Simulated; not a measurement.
# Zr4Si4Pd4, r2SCAN +U: a self-consistent calculation at fixed positions

Program: an electronic-structure code (development build), plane waves with its own PAW datasets. The cell is a known structure type with other elements put in, then strained and with its atoms displaced. It was generated, and needn't be a real material.

## Input

Lengths are in Å, energies in eV and positions fractional. Keys for the starting density, mixing and convergence are left out.

```yaml
crystal:
  lattice:
    - [7.014474, -0.011913, 0.02412]
    - [-0.007055, 4.141503, 0.0092]
    - [0.026829, 0.017279, 7.792575]
  atoms:
    - { symbol: Zr, position: [0.032983, 0.160321, 0.689006] }
    - { symbol: Zr, position: [0.444613, 0.679388, 0.171937] }
    - { symbol: Zr, position: [0.507138, 0.241731, 0.74855] }
    - { symbol: Zr, position: [0.991172, 0.816322, 0.300314] }
    - { symbol: Si, position: [0.222377, 0.185635, 0.394073] }
    - { symbol: Si, position: [0.193436, 0.796324, 0.888279] }
    - { symbol: Si, position: [0.782138, 0.189988, 0.09485] }
    - { symbol: Si, position: [0.715627, 0.707583, 0.56088] }
    - { symbol: Pd, position: [0.152624, 0.213194, 0.091254] }
    - { symbol: Pd, position: [0.352749, 0.750602, 0.552743] }
    - { symbol: Pd, position: [0.644615, 0.181079, 0.437811] }
    - { symbol: Pd, position: [0.822897, 0.755089, 0.913983] }
kpoints:
  mp_grid: { grid: [3, 4, 3], shift: [0.5, 0.5, 0.5] }
magnetization:
  spin_polarized: false
scf:
  occupations: { method: fermi_dirac }
  lower_state_search: "off"
hamiltonian:
  pseudopotentials: { kind: paw }
  xc: r2scan
  hubbard:
    projectors: all-electron-ortho-atomic
    sites: [{ species: Pd, l: d, u_eff: 1.64 }]
basis:
  ecutwfc: 500
```

## Result

- Free energy: -47283.4355 eV per cell, -3940.2863 eV per atom (its zero depends on the PAW datasets)
- Energy extrapolated to zero smearing: -47283.3242 eV per cell
- Valence electrons: 136
- k-points at the start of the run: 18
- Spin: not polarised

Electrons near each atom are the smooth valence density's integral over a sphere (radii in Å: Zr 1.40, Si 1.40, Pd 1.40). The spheres may overlap, only waves up to 11 Å⁻¹ are summed, and the values aren't ionic charges.

| Atom | Electrons |
|---|---|
| Zr 1 | 9.99 |
| Zr 2 | 9.72 |
| Zr 3 | 9.86 |
| Zr 4 | 10.14 |
| Si 5 | 3.80 |
| Si 6 | 3.55 |
| Si 7 | 3.39 |
| Si 8 | 3.67 |
| Pd 9 | 17.64 |
| Pd 10 | 17.56 |
| Pd 11 | 17.61 |
| Pd 12 | 17.45 |

Eigenvalues of the Hubbard occupation matrices (for one spin):

- Pd 9 4d: 0.91 0.91 0.93 0.94 0.95
- Pd 10 4d: 0.92 0.93 0.93 0.93 0.94
- Pd 11 4d: 0.91 0.92 0.93 0.94 0.95
- Pd 12 4d: 0.90 0.92 0.94 0.95 0.96

Long-wave Fourier components of the smooth valence density, as the integral over the cell of the density times exp(-iG·r), in electrons:

| h k l | d, Å | Re | Im |
|---|---|---|---|
| 0 0 1 | 7.792 | -5.70 | -0.91 |
| 1 0 0 | 7.014 | -1.21 | -3.35 |
| 1 0 1 | 5.231 | 16.2 | -2.23 |
| 1 0 -1 | 5.196 | 27.8 | 3.53 |
| 0 1 0 | 4.141 | 16.1 | 1.70 |
| 0 0 2 | 3.896 | 12.4 | -5.71 |
| 0 1 1 | 3.664 | -7.14 | 1.83 |
| 0 1 -1 | 3.650 | -3.55 | 2.48 |
| 1 -1 0 | 3.572 | 9.63 | 2.47 |
| 1 1 0 | 3.561 | 6.58 | 0.85 |
| 2 0 0 | 3.507 | 0.50 | -1.96 |
| 1 0 2 | 3.416 | -36.9 | 6.03 |
| 1 0 -2 | 3.396 | 25.0 | -0.12 |
| 1 1 1 | 3.248 | -26.9 | -10.1 |

This state isn't known to be the ground state.
